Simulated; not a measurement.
# Mg4Zn8, a composed functional: a self-consistent calculation at fixed positions

Program: an electronic-structure code (development build), plane waves with its own PAW datasets. The cell is strained, with displaced atoms. It was generated, and needn't be a real material.

## Input

Lengths are in Å, energies in eV and positions fractional. Keys for the starting density, mixing and convergence are left out.

```yaml
crystal:
  lattice:
    - [2.620117, 4.490117, 0.079873]
    - [-2.523497, 4.434333, 0.068366]
    - [0.018947, 0.140926, 8.487249]
  atoms:
    - { symbol: Mg, position: [0.343913, 0.322729, 0.073436] }
    - { symbol: Mg, position: [0.699978, 0.642203, 0.560182] }
    - { symbol: Mg, position: [0.339299, 0.328408, 0.436388] }
    - { symbol: Mg, position: [0.668604, 0.64734, 0.955569] }
    - { symbol: Zn, position: [0.032502, 0.94671, 0.01855] }
    - { symbol: Zn, position: [0.026499, 0.987562, 0.495677] }
    - { symbol: Zn, position: [0.282243, 0.875264, 0.249953] }
    - { symbol: Zn, position: [0.192951, 0.104945, 0.746188] }
    - { symbol: Zn, position: [0.773984, 0.364957, 0.275061] }
    - { symbol: Zn, position: [0.637952, 0.181071, 0.74781] }
    - { symbol: Zn, position: [0.794575, 0.850593, 0.21466] }
    - { symbol: Zn, position: [0.162956, 0.636797, 0.763257] }
kpoints:
  mp_grid: { grid: [4, 4, 2], shift: [0.5, 0.5, 0.5] }
magnetization:
  spin_polarized: false
scf:
  occupations: { method: fermi_dirac }
  lower_state_search: "off"
hamiltonian:
  pseudopotentials: { kind: paw }
  xc:
    exchange: { pbe: { weight: 1.0, kappa: 0.739, mu: 0.1244 } }
    correlation: lda
basis:
  ecutwfc: 420
```

## Result

- Free energy: -34159.2690 eV per cell, -2846.6057 eV per atom (its zero depends on the PAW datasets)
- Energy extrapolated to zero smearing: -34159.2051 eV per cell
- Valence electrons: 136
- k-points at the start of the run: 16
- Spin: not polarised

Electrons near each atom are the smooth valence density's integral over a sphere (radii in Å: Mg 1.40, Zn 1.40). The spheres may overlap, only waves up to 11 Å⁻¹ are summed, and the values aren't ionic charges.

| Atom | Electrons |
|---|---|
| Mg 1 | 8.96 |
| Mg 2 | 8.91 |
| Mg 3 | 8.95 |
| Mg 4 | 8.94 |
| Zn 5 | 11.60 |
| Zn 6 | 11.45 |
| Zn 7 | 11.61 |
| Zn 8 | 11.44 |
| Zn 9 | 11.48 |
| Zn 10 | 11.37 |
| Zn 11 | 11.60 |
| Zn 12 | 11.45 |

Long-wave Fourier components of the smooth valence density, as its integral over the cell times exp(-iG·r), in electrons:

| h k l | d, Å | Re | Im |
|---|---|---|---|
| 0 0 1 | 8.484 | 1.23 | -3.04 |
| 1 0 0 | 4.497 | 8.72 | -3.11 |
| 1 1 0 | 4.460 | 14.1 | 1.21 |
| 0 1 0 | 4.414 | 13.8 | 2.44 |
| 0 0 2 | 4.242 | -14.9 | -3.99 |
| 1 0 1 | 4.007 | 7.55 | -0.12 |
| 1 1 1 | 4.002 | -7.44 | 2.74 |
| 1 0 -1 | 3.941 | -9.25 | -0.78 |
| 0 1 1 | 3.937 | 6.41 | 4.39 |
| 0 1 -1 | 3.895 | -3.77 | 8.66 |
| 1 1 -1 | 3.895 | 5.14 | 6.83 |
| 1 1 2 | 3.126 | 1.64 | 2.60 |
| 1 0 2 | 3.117 | 6.21 | -0.31 |
| 0 1 2 | 3.079 | -0.56 | -1.34 |

This state isn't known to be the ground state.
